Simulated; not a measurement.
# F12Ta2Cu2, LDA: a self-consistent calculation at fixed positions

Program: an electronic-structure code (development build), plane waves with its own PAW datasets. The cell is a known structure type with other elements put in, at an estimated volume. It was generated, and needn't be a real material.

## Input

Lengths are in Å, energies in eV and positions fractional. Keys for the starting density, mixing and convergence are left out.

```yaml
crystal:
  lattice:
    - [4.862096, 0.0, 0.0]
    - [0.0, 4.862096, 0.0]
    - [0.0, 0.0, 9.349721]
  atoms:
    - { symbol: F, position: [0.733, 0.733, 0.0] }
    - { symbol: F, position: [0.267, 0.733, 0.5] }
    - { symbol: F, position: [0.267, 0.267, 0.0] }
    - { symbol: F, position: [0.733, 0.267, 0.5] }
    - { symbol: F, position: [0.812, 0.188, 0.135] }
    - { symbol: F, position: [0.812, 0.812, 0.635] }
    - { symbol: F, position: [0.188, 0.812, 0.135] }
    - { symbol: F, position: [0.188, 0.188, 0.635] }
    - { symbol: F, position: [0.812, 0.812, 0.365] }
    - { symbol: F, position: [0.812, 0.188, 0.865] }
    - { symbol: F, position: [0.188, 0.188, 0.365] }
    - { symbol: F, position: [0.188, 0.812, 0.865] }
    - { symbol: Ta, position: [0.0, 0.0, 0.0] }
    - { symbol: Ta, position: [0.0, 0.0, 0.5] }
    - { symbol: Cu, position: [0.5, 0.5, 0.25] }
    - { symbol: Cu, position: [0.5, 0.5, 0.75] }
kpoints:
  mp_grid: { grid: [4, 4, 2], shift: [0.0, 0.0, 0.5] }
magnetization:
  spin_polarized: false
scf:
  occupations: { method: fermi_dirac, width: 0.06 }
  lower_state_search: "off"
hamiltonian:
  pseudopotentials: { kind: paw }
  xc: lda
total_charge: -2
basis:
  ecutwfc: 420
```

## Result

- Free energy: -41991.8988 eV per cell, -2624.4937 eV per atom (its zero depends on the PAW datasets)
- Energy extrapolated to zero smearing: -41991.8561 eV per cell
- Valence electrons: 150
- k-points at the start of the run: 6
- Spin: not polarised

Electrons near each atom are the smooth valence density's integral over a sphere (radii in Å: F 0.96, Ta 1.40, Cu 1.40). The spheres may overlap, only waves up to 11 Å⁻¹ are summed, and the values aren't ionic charges.

| Atom | Electrons |
|---|---|
| F 1 | 6.78 |
| F 2 | 6.78 |
| F 3 | 6.78 |
| F 4 | 6.78 |
| F 5 | 6.81 |
| F 6 | 6.81 |
| F 7 | 6.81 |
| F 8 | 6.81 |
| F 9 | 6.81 |
| F 10 | 6.81 |
| F 11 | 6.81 |
| F 12 | 6.81 |
| Ta 13 | 13.62 |
| Ta 14 | 13.62 |
| Cu 15 | 18.13 |
| Cu 16 | 18.13 |

Long-wave Fourier components of the smooth valence density, as its integral over the cell times exp(-iG·r), in electrons:

| h k l | d, Å | Re | Im |
|---|---|---|---|
| 0 1 0 | 4.862 | 1.44 | 0.00 |
| 1 0 0 | 4.862 | 1.44 | 0.00 |
| 0 0 2 | 4.675 | 3.68 | 0.00 |
| 1 1 0 | 3.438 | 52.6 | 0.00 |
| 1 -1 0 | 3.438 | 52.6 | 0.00 |
| 0 1 2 | 3.370 | 40.5 | 0.00 |
| 0 1 -2 | 3.370 | 40.5 | 0.00 |
| 1 0 2 | 3.370 | 40.5 | 0.00 |
| 1 0 -2 | 3.370 | 40.5 | 0.00 |
| 1 1 1 | 3.227 | 3.17 | 0.00 |
| 1 1 -1 | 3.227 | 3.17 | 0.00 |
| 1 -1 1 | 3.227 | -3.17 | 0.00 |
| 1 -1 -1 | 3.227 | -3.17 | 0.00 |
| 1 1 2 | 2.770 | -16.9 | 0.00 |

This state isn't known to be the ground state.
